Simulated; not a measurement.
# AuNCl6Cs2, Hartree-Fock: a self-consistent calculation at fixed positions

Program: an electronic-structure code (development build), plane waves with its own PAW datasets. The cell is a known structure type with other elements put in, at an estimated volume. It was generated, and needn't be a real material.

## Input

Lengths are in Å, energies in eV and positions fractional. Keys for the starting density, mixing and convergence are left out.

```yaml
crystal:
  lattice:
    - [0.0, 7.335039, 0.0]
    - [7.335039, 0.0, 0.0]
    - [3.66752, 3.66752, -5.366067]
  atoms:
    - { symbol: Au, position: [0.0, 0.0, 0.0] }
    - { symbol: "N", position: [0.5, 0.5, 0.0] }
    - { symbol: Cl, position: [0.288, 0.288, 0.424] }
    - { symbol: Cl, position: [0.712, 0.712, 0.576] }
    - { symbol: Cs, position: [0.75, 0.25, 0.5] }
    - { symbol: Cs, position: [0.25, 0.75, 0.5] }
    - { symbol: Cl, position: [0.218, 0.218, 0.0] }
    - { symbol: Cl, position: [0.218, 0.782, 0.0] }
    - { symbol: Cl, position: [0.782, 0.782, 0.0] }
    - { symbol: Cl, position: [0.782, 0.218, 0.0] }
kpoints:
  mp_grid: { grid: [2, 2, 2], shift: [0, 0, 0] }
magnetization:
  spin_polarized: false
scf:
  occupations: { method: fermi_dirac, width: 0.0961 }
hamiltonian:
  pseudopotentials: { kind: paw }
  xc: hf
basis:
  ecutwfc: 420
```

## Result

The hybrid ran on the mesh above. Its free energy and density were then corrected to a 3×3×4 mesh, by adding the change that a PBE run showed between the two meshes.

- Free energy: -30994.3578 eV per cell, -3099.4358 eV per atom (its zero depends on the PAW datasets)
- Valence electrons: 84
- k-points at the start of the run: 4
- Spin: not polarised

Electrons near each atom are the smooth valence density's integral over a sphere (radii in Å: Au 1.40, N 1.02, Cl 1.28, Cs 1.40). The spheres may overlap, only waves up to 11 Å⁻¹ are summed, and the values aren't ionic charges.

| Atom | Electrons |
|---|---|
| Au 1 | 18.08 |
| N 2 | 3.91 |
| Cl 3 | 6.19 |
| Cl 4 | 6.19 |
| Cs 5 | 6.66 |
| Cs 6 | 6.66 |
| Cl 7 | 6.28 |
| Cl 8 | 6.28 |
| Cl 9 | 6.28 |
| Cl 10 | 6.28 |

Long-wave Fourier components of the smooth valence density, as its integral over the cell times exp(-iG·r), in electrons:

| h k l | d, Å | Re | Im |
|---|---|---|---|
| 0 1 1 | 6.056 | 14.0 | 0.00 |
| 1 0 1 | 6.056 | 14.0 | 0.00 |
| 0 1 0 | 6.056 | 14.0 | 0.00 |
| 1 0 0 | 6.056 | 14.0 | 0.00 |
| 0 0 1 | 5.366 | 20.4 | 0.00 |
| 1 -1 0 | 5.187 | 20.2 | 0.00 |
| 1 1 1 | 5.187 | 20.2 | 0.00 |
| 1 1 2 | 3.729 | 18.1 | 0.00 |
| 1 -1 1 | 3.729 | 18.1 | 0.00 |
| 1 -1 -1 | 3.729 | 18.1 | 0.00 |
| 1 1 0 | 3.729 | 18.1 | 0.00 |
| 0 2 1 | 3.667 | 17.8 | 0.00 |
| 2 0 1 | 3.667 | 17.8 | 0.00 |
| 0 1 2 | 3.215 | 17.2 | 0.00 |

This state isn't known to be the ground state.
